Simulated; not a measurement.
# Nb2F6S, r2SCAN: a self-consistent calculation at fixed positions

Program: an electronic-structure code (development build), plane waves with its own PAW datasets. The cell is a crystal's, with a point defect. It was generated, and needn't be a real material.

## Input

Lengths are in Å, energies in eV and positions fractional. Keys for the starting density, mixing and convergence are left out.

```yaml
crystal:
  lattice:
    - [8.10138, 0.002036, 0.018586]
    - [0.001018, 4.054886, -0.010726]
    - [0.009293, -0.010726, 4.054906]
  atoms:
    - { symbol: Nb, position: [0.998872, 0.986416, 0.981979] }
    - { symbol: Nb, position: [0.500132, 0.002283, 0.012547] }
    - { symbol: F, position: [0.260469, 0.994163, 0.966996] }
    - { symbol: F, position: [0.747795, 0.026299, 0.986541] }
    - { symbol: F, position: [0.007003, 0.488346, 0.023562] }
    - { symbol: F, position: [0.496297, 0.48057, 0.003819] }
    - { symbol: F, position: [0.006026, 0.994406, 0.495053] }
    - { symbol: F, position: [0.495012, 0.004836, 0.496859] }
    - { symbol: S, position: [0.101278, 0.482346, 0.511584] }
kpoints:
  mp_grid: { grid: [3, 5, 5], shift: [0.0, 0.5, 0.5] }
magnetization:
  spin_polarized: false
scf:
  occupations: { method: gaussian, width: 0.0442 }
  lower_state_search: "off"
hamiltonian:
  pseudopotentials: { kind: paw }
  xc: r2scan
basis:
  ecutwfc: 500
```

## Result

- Free energy: -14890.7337 eV per cell, -1654.5260 eV per atom (its zero depends on the PAW datasets)
- Energy extrapolated to zero smearing: -14890.7236 eV per cell
- Valence electrons: 74
- k-points at the start of the run: 38
- Spin: not polarised

Electrons near each atom are the smooth valence density's integral over a sphere (radii in Å: Nb 1.40, F 0.96, S 1.32). The spheres may overlap, only waves up to 11 Å⁻¹ are summed, and the values aren't ionic charges.

| Atom | Electrons |
|---|---|
| Nb 1 | 11.59 |
| Nb 2 | 11.76 |
| F 3 | 6.79 |
| F 4 | 6.80 |
| F 5 | 6.85 |
| F 6 | 6.80 |
| F 7 | 6.86 |
| F 8 | 6.80 |
| S 9 | 5.30 |

Long-wave Fourier components of the smooth valence density, as its integral over the cell times exp(-iG·r), in electrons:

| h k l | d, Å | Re | Im |
|---|---|---|---|
| 1 0 0 | 8.101 | 3.83 | -4.15 |
| 0 1 0 | 4.055 | 25.4 | -1.78 |
| 0 0 1 | 4.055 | 25.2 | 1.07 |
| 2 0 0 | 4.051 | 30.5 | -3.19 |
| 1 0 1 | 3.633 | -2.53 | 3.18 |
| 1 1 0 | 3.627 | -2.37 | 3.22 |
| 1 -1 0 | 3.625 | -4.21 | 0.87 |
| 1 0 -1 | 3.619 | -4.16 | 1.36 |
| 0 1 -1 | 2.875 | 4.52 | -3.24 |
| 2 0 1 | 2.872 | 1.51 | 0.30 |
| 2 1 0 | 2.866 | 1.28 | 3.05 |
| 2 -1 0 | 2.865 | 1.84 | 2.92 |
| 0 1 1 | 2.860 | 4.26 | 1.14 |
| 2 0 -1 | 2.859 | 1.44 | 5.06 |

This state isn't known to be the ground state.
